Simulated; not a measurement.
# CuO6TeBa2, PBE: a self-consistent calculation at fixed positions

Program: an electronic-structure code (development build), plane waves with its own PAW datasets. The cell matches entry 1521262 of the Crystallography Open Database, at 1.015 times its volume per atom.

## Input

Lengths are in Å, energies in eV and positions fractional. Keys for the starting density, mixing and convergence are left out.

```yaml
crystal:
  lattice:
    - [0.0, 5.618352, 0.0]
    - [5.618352, 0.0, 0.0]
    - [2.809176, 2.809176, -4.342985]
  atoms:
    - { symbol: Cu, position: [0.0, 0.0, 0.0] }
    - { symbol: O, position: [0.244, 0.263, 0.0] }
    - { symbol: O, position: [0.263, 0.756, 0.0] }
    - { symbol: O, position: [0.756, 0.737, 0.0] }
    - { symbol: O, position: [0.737, 0.244, 1.0] }
    - { symbol: Te, position: [0.5, 0.5, 0.0] }
    - { symbol: O, position: [0.281, 0.281, 0.438] }
    - { symbol: O, position: [0.719, 0.719, 0.562] }
    - { symbol: Ba, position: [0.75, 0.25, 0.5] }
    - { symbol: Ba, position: [0.25, 0.75, 0.5] }
kpoints:
  mp_grid: { grid: [4, 4, 4], shift: [0.0, 0.0, 0.0] }
magnetization:
  spin_polarized: false
scf:
  occupations: { method: fermi_dirac }
  lower_state_search: "off"
hamiltonian:
  pseudopotentials: { kind: paw }
  xc: pbe
basis:
  ecutwfc: 420
```

## Result

- Free energy: -28911.2584 eV per cell, -2891.1258 eV per atom (its zero depends on the PAW datasets)
- Energy extrapolated to zero smearing: -28911.2092 eV per cell
- Valence electrons: 91
- k-points at the start of the run: 14
- Spin: not polarised

Electrons near each atom are the smooth valence density's integral over a sphere (radii in Å: Cu 1.40, O 0.95, Te 1.40, Ba 1.40). The spheres may overlap, only waves up to 11 Å⁻¹ are summed, and the values aren't ionic charges.

| Atom | Electrons |
|---|---|
| Cu 1 | 18.64 |
| O 2 | 5.71 |
| O 3 | 5.71 |
| O 4 | 5.71 |
| O 5 | 5.71 |
| Te 6 | 15.27 |
| O 7 | 5.73 |
| O 8 | 5.73 |
| Ba 9 | 7.39 |
| Ba 10 | 7.39 |

Long-wave Fourier components of the smooth valence density, as its integral over the cell times exp(-iG·r), in electrons:

| h k l | d, Å | Re | Im |
|---|---|---|---|
| 0 1 0 | 4.718 | 1.93 | 0.00 |
| 0 1 1 | 4.718 | 1.93 | 0.00 |
| 1 0 0 | 4.718 | 1.93 | 0.00 |
| 1 0 1 | 4.718 | 1.93 | 0.00 |
| 0 0 1 | 4.343 | 28.0 | 0.00 |
| 1 1 1 | 3.973 | 26.9 | 0.00 |
| 1 -1 0 | 3.973 | 26.9 | 0.00 |
| 1 1 0 | 2.931 | 21.5 | 0.00 |
| 1 1 2 | 2.931 | 21.5 | 0.00 |
| 1 -1 1 | 2.931 | 21.5 | 0.00 |
| 1 -1 -1 | 2.931 | 21.5 | 0.00 |
| 0 2 1 | 2.809 | 20.2 | 0.00 |
| 2 0 1 | 2.809 | 20.2 | 0.00 |
| 0 1 2 | 2.574 | 9.53 | 0.00 |

This state isn't known to be the ground state.
